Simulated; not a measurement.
# Os2Ga4, PBE: a self-consistent calculation at fixed positions

Program: an electronic-structure code (development build), plane waves with its own PAW datasets. The cell is strained, with displaced atoms. It was generated, and needn't be a real material.

## Input

Lengths are in Å, energies in eV and positions fractional. Keys for the starting density, mixing and convergence are left out.

```yaml
crystal:
  lattice:
    - [0.022076, 4.65521, 0.009577]
    - [-0.022568, -2.318768, 4.280812]
    - [4.022535, 2.346798, -0.006076]
  atoms:
    - { symbol: Os, position: [0.054485, 0.999613, 0.926001] }
    - { symbol: Os, position: [0.251042, 0.467525, 0.467368] }
    - { symbol: Ga, position: [0.706695, 0.041764, 0.669332] }
    - { symbol: Ga, position: [0.32274, 0.998664, 0.310518] }
    - { symbol: Ga, position: [0.60467, 0.538396, 0.832126] }
    - { symbol: Ga, position: [0.914271, 0.522963, 0.162056] }
kpoints:
  mp_grid: { grid: [5, 4, 5], shift: [0.5, 0.0, 0.0] }
magnetization:
  spin_polarized: false
scf:
  occupations: { method: methfessel_paxton, width: 0.0325 }
  lower_state_search: "off"
hamiltonian:
  pseudopotentials: { kind: paw }
  xc: pbe
basis:
  ecutwfc: 420
```

## Result

- Free energy: -37900.1485 eV per cell, -6316.6914 eV per atom (its zero depends on the PAW datasets)
- Energy extrapolated to zero smearing: -37900.1485 eV per cell
- Valence electrons: 84
- k-points at the start of the run: 51
- Spin: not polarised

Electrons near each atom are the smooth valence density's integral over a sphere (radii in Å: Os 1.40, Ga 1.40). The spheres may overlap, only waves up to 11 Å⁻¹ are summed, and the values aren't ionic charges.

| Atom | Electrons |
|---|---|
| Os 1 | 15.18 |
| Os 2 | 15.19 |
| Ga 3 | 12.84 |
| Ga 4 | 12.79 |
| Ga 5 | 12.74 |
| Ga 6 | 12.62 |

Long-wave Fourier components of the smooth valence density, as its integral over the cell times exp(-iG·r), in electrons:

| h k l | d, Å | Re | Im |
|---|---|---|---|
| 0 1 0 | 4.285 | 0.31 | -1.03 |
| 0 0 1 | 4.011 | 0.67 | 2.48 |
| 1 0 1 | 3.658 | -5.56 | 3.90 |
| 1 -1 1 | 3.655 | -2.39 | -1.46 |
| 1 0 0 | 3.641 | 3.71 | -2.58 |
| 1 -1 0 | 3.623 | 4.25 | -3.79 |
| 0 1 -1 | 2.937 | -0.91 | -0.34 |
| 0 1 1 | 2.921 | 0.95 | 9.74 |
| 1 1 1 | 2.334 | -1.43 | 2.43 |
| 1 1 0 | 2.334 | -0.85 | -4.02 |
| 1 -2 1 | 2.332 | 3.53 | -1.85 |
| 2 -1 1 | 2.328 | -0.54 | -2.69 |
| 1 -2 0 | 2.320 | -7.98 | -2.74 |
| 1 -1 2 | 2.248 | 16.1 | 26.9 |

This state isn't known to be the ground state.
